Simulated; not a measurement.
# La2P4, r2SCAN: a self-consistent calculation at fixed positions

Program: an electronic-structure code (development build), plane waves with its own PAW datasets. The cell is a known structure type with other elements put in, at an estimated volume. It was generated, and needn't be a real material.

## Input

Lengths are in Å, energies in eV and positions fractional. Keys for the starting density, mixing and convergence are left out.

```yaml
crystal:
  lattice:
    - [3.874784, 0.0, 0.0]
    - [0.0, 3.874784, 0.0]
    - [0.0, 0.0, 7.925177]
  atoms:
    - { symbol: La, position: [0.0, 0.5, 0.263] }
    - { symbol: La, position: [0.5, 0.0, 0.737] }
    - { symbol: P, position: [0.0, 0.5, 0.637] }
    - { symbol: P, position: [0.5, 0.0, 0.363] }
    - { symbol: P, position: [0.0, 0.0, 0.0] }
    - { symbol: P, position: [0.5, 0.5, 0.0] }
kpoints:
  mp_grid: { grid: [5, 5, 3], shift: [0.5, 0.5, 0.0] }
magnetization:
  spin_polarized: false
scf:
  occupations: { method: fermi_dirac, width: 0.0115 }
  lower_state_search: "off"
hamiltonian:
  pseudopotentials: { kind: paw }
  xc: r2scan
basis:
  ecutwfc: 500
```

## Result

- Free energy: -15569.4531 eV per cell, -2594.9089 eV per atom (its zero depends on the PAW datasets)
- Energy extrapolated to zero smearing: -15569.4502 eV per cell
- Valence electrons: 42
- k-points at the start of the run: 12
- Spin: not polarised

Electrons near each atom are the smooth valence density's integral over a sphere (radii in Å: La 1.40, P 1.39). The spheres may overlap, only waves up to 11 Å⁻¹ are summed, and the values aren't ionic charges.

| Atom | Electrons |
|---|---|
| La 1 | 8.47 |
| La 2 | 8.47 |
| P 3 | 4.47 |
| P 4 | 4.47 |
| P 5 | 4.52 |
| P 6 | 4.52 |

Long-wave Fourier components of the smooth valence density, as the integral over the cell of the density times exp(-iG·r), in electrons:

| h k l | d, Å | Re | Im |
|---|---|---|---|
| 0 0 1 | 7.925 | 1.44 | 0.00 |
| 0 0 2 | 3.963 | -7.15 | 0.00 |
| 0 1 1 | 3.481 | 0.00 | 6.50 |
| 0 1 -1 | 3.481 | 0.00 | -6.50 |
| 1 0 1 | 3.481 | 0.00 | -6.50 |
| 1 0 -1 | 3.481 | 0.00 | 6.50 |
| 0 1 2 | 2.770 | 0.00 | 1.81 |
| 0 1 -2 | 2.770 | 0.00 | -1.81 |
| 1 0 2 | 2.770 | 0.00 | -1.81 |
| 1 0 -2 | 2.770 | 0.00 | 1.81 |
| 1 1 0 | 2.740 | -6.65 | 0.00 |
| 1 -1 0 | 2.740 | -6.65 | 0.00 |
| 0 0 3 | 2.642 | 5.97 | 0.00 |
| 1 1 1 | 2.590 | 4.46 | 0.00 |

This state isn't known to be the ground state.
